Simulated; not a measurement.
# O6Pb2TeMg, PBE with spin-orbit coupling: a self-consistent calculation at fixed positions

Program: an electronic-structure code (development build), plane waves with its own PAW datasets. The cell is strained, with displaced atoms. It was generated, and needn't be a real material.

## Input

Lengths are in Å, energies in eV and positions fractional. Keys for the starting density, mixing and convergence are left out.

```yaml
crystal:
  lattice:
    - [-0.005482, 4.072066, 4.077955]
    - [4.079459, -0.011714, 4.084187]
    - [4.069681, 4.06852, -0.001936]
  atoms:
    - { symbol: O, position: [0.713967, 0.25621, 0.270106] }
    - { symbol: O, position: [0.266488, 0.744927, 0.262127] }
    - { symbol: O, position: [0.251214, 0.739121, 0.762255] }
    - { symbol: O, position: [0.731521, 0.239818, 0.757997] }
    - { symbol: O, position: [0.268853, 0.256953, 0.724115] }
    - { symbol: O, position: [0.756636, 0.754819, 0.24251] }
    - { symbol: Pb, position: [0.232268, 0.270495, 0.25176] }
    - { symbol: Pb, position: [0.775866, 0.749237, 0.721111] }
    - { symbol: Te, position: [0.511897, 0.442461, 0.548238] }
    - { symbol: Mg, position: [0.008879, 0.016192, 0.992656] }
kpoints:
  mp_grid: { grid: [4, 4, 4], shift: [0.5, 0.0, 0.0] }
magnetization:
  noncollinear: true
  spin_orbit: true
scf:
  occupations: { method: fermi_dirac }
hamiltonian:
  pseudopotentials: { kind: paw_fr }
  xc: pbe
basis:
  ecutwfc: 420
```

## Result

- Free energy: -36197.6570 eV per cell, -3619.7657 eV per atom (its zero depends on the PAW datasets)
- Energy extrapolated to zero smearing: -36197.6567 eV per cell
- Valence electrons: 90
- k-points at the start of the run: 32
- Spin: spinor wavefunctions, with every site's spin moment under 0.01 μB

Electrons near each atom are the smooth valence density's integral over a sphere (radii in Å: O 0.95, Pb 1.40, Te 1.40, Mg 1.40). The spheres may overlap, only waves up to 11 Å⁻¹ are summed, and the values aren't ionic charges.

| Atom | Electrons |
|---|---|
| O 1 | 5.71 |
| O 2 | 5.57 |
| O 3 | 5.61 |
| O 4 | 5.85 |
| O 5 | 5.85 |
| O 6 | 5.54 |
| Pb 7 | 11.76 |
| Pb 8 | 11.76 |
| Te 9 | 15.41 |
| Mg 10 | 9.48 |

Long-wave Fourier components of the smooth valence density, as its integral over the cell times exp(-iG·r), in electrons:

| h k l | d, Å | Re | Im |
|---|---|---|---|
| 0 1 0 | 4.720 | -4.97 | -4.79 |
| 1 0 0 | 4.710 | -3.88 | 0.21 |
| 0 0 1 | 4.705 | -6.30 | 3.61 |
| 1 1 1 | 4.702 | -4.30 | -0.69 |
| 1 1 0 | 4.082 | 9.96 | 6.66 |
| 0 1 1 | 4.077 | 10.8 | 1.24 |
| 1 0 1 | 4.076 | 9.86 | -4.45 |
| 1 -1 0 | 2.888 | 20.3 | -3.78 |
| 0 1 -1 | 2.887 | 19.2 | 3.68 |
| 1 2 1 | 2.886 | 20.4 | 1.09 |
| 1 0 -1 | 2.883 | 20.9 | 0.19 |
| 2 1 1 | 2.881 | 21.1 | -0.38 |
| 1 1 2 | 2.877 | 20.7 | 0.06 |
| 1 2 0 | 2.464 | 1.64 | -6.26 |

This state isn't known to be the ground state.
